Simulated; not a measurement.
# O3AsBi2K2, PBEsol: a self-consistent calculation at fixed positions

Program: an electronic-structure code (development build), plane waves with its own PAW datasets. The cell is a crystal's, with a point defect. It was generated, and needn't be a real material.

## Input

Lengths are in Å, energies in eV and positions fractional. Keys for the starting density, mixing and convergence are left out.

```yaml
crystal:
  lattice:
    - [4.087906, 4.177709, -0.039551]
    - [4.101761, -4.191438, -0.018183]
    - [3.611772, 0.007257, -5.093061]
  atoms:
    - { symbol: O, position: [0.551702, 0.939011, 0.693371] }
    - { symbol: O, position: [0.09365, 0.430102, 0.76853] }
    - { symbol: O, position: [0.430041, 0.064227, 0.31641] }
    - { symbol: As, position: [0.90757, 0.515432, 0.23262] }
    - { symbol: Bi, position: [0.105463, 0.830563, 0.780357] }
    - { symbol: Bi, position: [0.849259, 0.156821, 0.264311] }
    - { symbol: K, position: [0.646213, 0.402679, 0.735894] }
    - { symbol: K, position: [0.386991, 0.607718, 0.238022] }
kpoints:
  mp_grid: { grid: [4, 4, 4], shift: [0.5, 0.5, 0.0] }
magnetization:
  spin_polarized: false
scf:
  occupations: { method: fermi_dirac, width: 0.0234 }
  lower_state_search: "off"
hamiltonian:
  pseudopotentials: { kind: paw }
  xc: pbesol
basis:
  ecutwfc: 420
```

## Result

- Free energy: -34004.3057 eV per cell, -4250.5382 eV per atom (its zero depends on the PAW datasets)
- Energy extrapolated to zero smearing: -34004.3008 eV per cell
- Valence electrons: 81
- k-points at the start of the run: 32
- Spin: not polarised

Electrons near each atom are the smooth valence density's integral over a sphere (radii in Å: O 0.95, As 1.40, Bi 1.40, K 1.40). The spheres may overlap, only waves up to 11 Å⁻¹ are summed, and the values aren't ionic charges.

| Atom | Electrons |
|---|---|
| O 1 | 5.48 |
| O 2 | 5.46 |
| O 3 | 5.44 |
| As 4 | 15.10 |
| Bi 5 | 12.76 |
| Bi 6 | 13.22 |
| K 7 | 7.93 |
| K 8 | 7.91 |

Long-wave Fourier components of the smooth valence density, as its integral over the cell times exp(-iG·r), in electrons:

| h k l | d, Å | Re | Im |
|---|---|---|---|
| 0 1 0 | 5.220 | -7.00 | -0.41 |
| 1 0 0 | 5.191 | 11.3 | 6.71 |
| 0 0 1 | 5.067 | -1.11 | -7.40 |
| 1 0 1 | 4.931 | 18.8 | -5.40 |
| 0 1 1 | 4.926 | -16.3 | 10.1 |
| 1 -1 0 | 4.184 | -23.5 | -4.15 |
| 1 1 1 | 4.079 | -5.39 | 4.65 |
| 1 1 0 | 3.323 | 3.33 | -3.20 |
| 1 -1 1 | 3.235 | 11.3 | 4.94 |
| 1 -1 -1 | 3.218 | -8.55 | -7.54 |
| 1 1 2 | 3.049 | -7.50 | 6.13 |
| 0 1 -1 | 3.014 | 3.22 | -2.95 |
| 1 0 -1 | 3.002 | -3.44 | 1.30 |
| 0 2 1 | 2.925 | -35.3 | -5.69 |

This state isn't known to be the ground state.
